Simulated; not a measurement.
# CH4, PBE: a self-consistent calculation at fixed positions

Program: an electronic-structure code (development build), plane waves with its own PAW datasets. The system is an isolated atom, molecule or cluster in a periodic box.

## Input

Lengths are in Å, energies in eV and positions fractional. Keys for the starting density, mixing and convergence are left out.

```yaml
crystal:
  lattice:
    - [9.93611, 0.0, 0.0]
    - [0.0, 9.857105, 0.0]
    - [0.0, 0.0, 9.690661]
  atoms:
    - { symbol: C, position: [0.505063388, 0.518233735, 0.511772161] }
    - { symbol: H, position: [0.514344281, 0.417294681, 0.480919925] }
    - { symbol: H, position: [0.586023359, 0.546604123, 0.575538003] }
    - { symbol: H, position: [0.413976641, 0.523555467, 0.573436485] }
    - { symbol: H, position: [0.492587738, 0.582705319, 0.424461997] }
kpoints:
  mp_grid: { grid: [1, 1, 1], shift: [0.0, 0.0, 0.0] }
magnetization:
  spin_polarized: false
scf:
  occupations: { method: cold, width: 0.0257 }
  lower_state_search: "off"
hamiltonian:
  pseudopotentials: { kind: paw }
  xc: pbe
basis:
  ecutwfc: 420
```

## Result

- Free energy: -315.5952 eV per cell, -63.1190 eV per atom (its zero depends on the PAW datasets)
- Energy extrapolated to zero smearing: -315.5952 eV per cell
- Valence electrons: 8
- k-points at the start of the run: 1
- Spin: not polarised

Electrons near each atom are the smooth valence density's integral over a sphere (radii in Å: C 1.06, H 0.66). The spheres may overlap, only waves up to 11 Å⁻¹ are summed, and the values aren't ionic charges.

| Atom | Electrons |
|---|---|
| C 1 | 4.73 |
| H 2 | 0.93 |
| H 3 | 0.92 |
| H 4 | 0.88 |
| H 5 | 0.90 |

Long-wave Fourier components of the smooth valence density, as its integral over the cell times exp(-iG·r), in electrons:

| h k l | d, Å | Re | Im |
|---|---|---|---|
| 1 0 0 | 9.936 | -7.38 | 0.17 |
| 0 1 0 | 9.857 | -7.33 | 0.85 |
| 0 0 1 | 9.691 | -7.32 | 0.59 |
| 1 1 0 | 6.998 | 6.74 | -0.90 |
| 1 -1 0 | 6.998 | 6.78 | 0.63 |
| 1 0 1 | 6.938 | 6.75 | -0.62 |
| 1 0 -1 | 6.938 | 6.78 | 0.30 |
| 0 1 1 | 6.910 | 6.65 | -1.33 |
| 0 1 -1 | 6.910 | 6.77 | -0.13 |
| 1 1 1 | 5.673 | -6.15 | 1.23 |
| 1 1 -1 | 5.673 | -6.24 | 0.35 |
| 1 -1 1 | 5.673 | -6.25 | 0.00 |
| 1 -1 -1 | 5.673 | -6.20 | -1.04 |
| 2 0 0 | 4.968 | 5.82 | -0.29 |

This state isn't known to be the ground state.
